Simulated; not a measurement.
# I4Zn4O16H4, r2SCAN: a self-consistent calculation at fixed positions

Program: an electronic-structure code (development build), plane waves with its own PAW datasets. The cell is a slab in vacuum. It was generated, and needn't be a real material.

## Input

Lengths are in Å, energies in eV and positions fractional. Keys for the starting density, mixing and convergence are left out.

```yaml
crystal:
  lattice:
    - [4.746872, 0.0, 0.0]
    - [-2.589708, -8.409886, 0.0]
    - [0.0, 0.0, 24.7760319]
  atoms:
    - { symbol: I, position: [0.141431, 0.675102, 0.34497192] }
    - { symbol: I, position: [0.870787, 0.143926, 0.51368555] }
    - { symbol: I, position: [0.559214, 0.515702, 0.46693448] }
    - { symbol: I, position: [0.29263, 0.979776, 0.63676156] }
    - { symbol: Zn, position: [0.352564, 0.098864, 0.40566715] }
    - { symbol: Zn, position: [0.090294, 0.566283, 0.57533207] }
    - { symbol: Zn, position: [0.212966, 0.829436, 0.49003893] }
    - { symbol: Zn, position: [0.955976, 0.296385, 0.6569265] }
    - { symbol: O, position: [0.605443, 0.018252, 0.4660572] }
    - { symbol: O, position: [0.332685, 0.482188, 0.63563731] }
    - { symbol: O, position: [0.682881, 0.180911, 0.3430735] }
    - { symbol: O, position: [0.416131, 0.647815, 0.51245404] }
    - { symbol: O, position: [0.300156, 0.532701, 0.36832833] }
    - { symbol: O, position: [0.028778, 0.995688, 0.53730972] }
    - { symbol: O, position: [0.013858, 0.968481, 0.34716054] }
    - { symbol: O, position: [0.75337, 0.439422, 0.51544177] }
    - { symbol: O, position: [0.834797, 0.530815, 0.36966462] }
    - { symbol: O, position: [0.567592, 0.996938, 0.53763901] }
    - { symbol: O, position: [0.560256, 0.970233, 0.34687948] }
    - { symbol: O, position: [0.282195, 0.430809, 0.51559727] }
    - { symbol: O, position: [0.293964, 0.315515, 0.39245973] }
    - { symbol: O, position: [0.024451, 0.779016, 0.56165317] }
    - { symbol: O, position: [0.068565, 0.88436, 0.41795903] }
    - { symbol: O, position: [0.812252, 0.353627, 0.58774203] }
    - { symbol: H, position: [0.221291, 0.380029, 0.41954645] }
    - { symbol: H, position: [0.955201, 0.847039, 0.58816862] }
    - { symbol: H, position: [0.941301, 0.809369, 0.392799] }
    - { symbol: H, position: [0.676108, 0.274334, 0.56222278] }
kpoints:
  mp_grid: { grid: [4, 2, 1], shift: [0.0, 0.0, 0.0] }
magnetization:
  spin_polarized: false
scf:
  occupations: { method: gaussian, width: 0.1033 }
  lower_state_search: "off"
hamiltonian:
  pseudopotentials: { kind: paw }
  xc: r2scan
efield:
  axis: 3
  dipole_correction: true
basis:
  ecutwfc: 500
```

## Result

- Free energy: -52522.9715 eV per cell, -1875.8204 eV per atom (its zero depends on the PAW datasets)
- Energy extrapolated to zero smearing: -52522.9164 eV per cell
- Valence electrons: 216
- k-points at the start of the run: 6
- Spin: not polarised

Electrons near each atom are the smooth valence density's integral over a sphere (radii in Å: I 1.40, Zn 1.40, O 0.95, H 0.66). The spheres may overlap, only waves up to 11 Å⁻¹ are summed, and the values aren't ionic charges.

| Atom | Electrons |
|---|---|
| I 1 | 16.05 |
| I 2 | 16.37 |
| I 3 | 16.19 |
| I 4 | 14.99 |
| Zn 5 | 11.36 |
| Zn 6 | 11.41 |
| Zn 7 | 11.41 |
| Zn 8 | 10.98 |
| O 9 | 5.75 |
| O 10 | 5.42 |
| O 11 | 5.27 |
| O 12 | 5.73 |
| O 13 | 5.77 |
| O 14 | 5.79 |
| O 15 | 5.29 |
| O 16 | 5.83 |
| O 17 | 5.77 |
| O 18 | 5.81 |
| O 19 | 5.27 |
| O 20 | 5.80 |
| O 21 | 5.69 |
| O 22 | 5.85 |
| O 23 | 5.83 |
| O 24 | 5.82 |
| H 25 | 1.01 |
| H 26 | 0.98 |
| H 27 | 1.05 |
| H 28 | 0.96 |

Long-wave Fourier components of the smooth valence density, as its integral over the cell times exp(-iG·r), in electrons:

| h k l | d, Å | Re | Im |
|---|---|---|---|
| 0 0 1 | 24.776 | -174 | -12.6 |
| 0 0 2 | 12.388 | 78.9 | 12.6 |
| 0 1 0 | 8.410 | 3.10 | 0.17 |
| 0 0 3 | 8.259 | 3.07 | 1.14 |
| 0 1 1 | 7.964 | 11.5 | -1.07 |
| 0 1 -1 | 7.964 | -14.8 | -0.14 |
| 0 1 2 | 6.958 | -13.8 | 3.26 |
| 0 1 -2 | 6.958 | 11.5 | 0.34 |
| 0 0 4 | 6.194 | -25.3 | -17.9 |
| 0 1 3 | 5.893 | 0.91 | -6.37 |
| 0 1 -3 | 5.893 | 3.57 | -0.13 |
| 0 1 4 | 4.987 | 14.9 | 8.78 |
| 0 1 -4 | 4.987 | -15.4 | -0.70 |
| 0 0 5 | 4.955 | -5.81 | 25.6 |

This state isn't known to be the ground state.
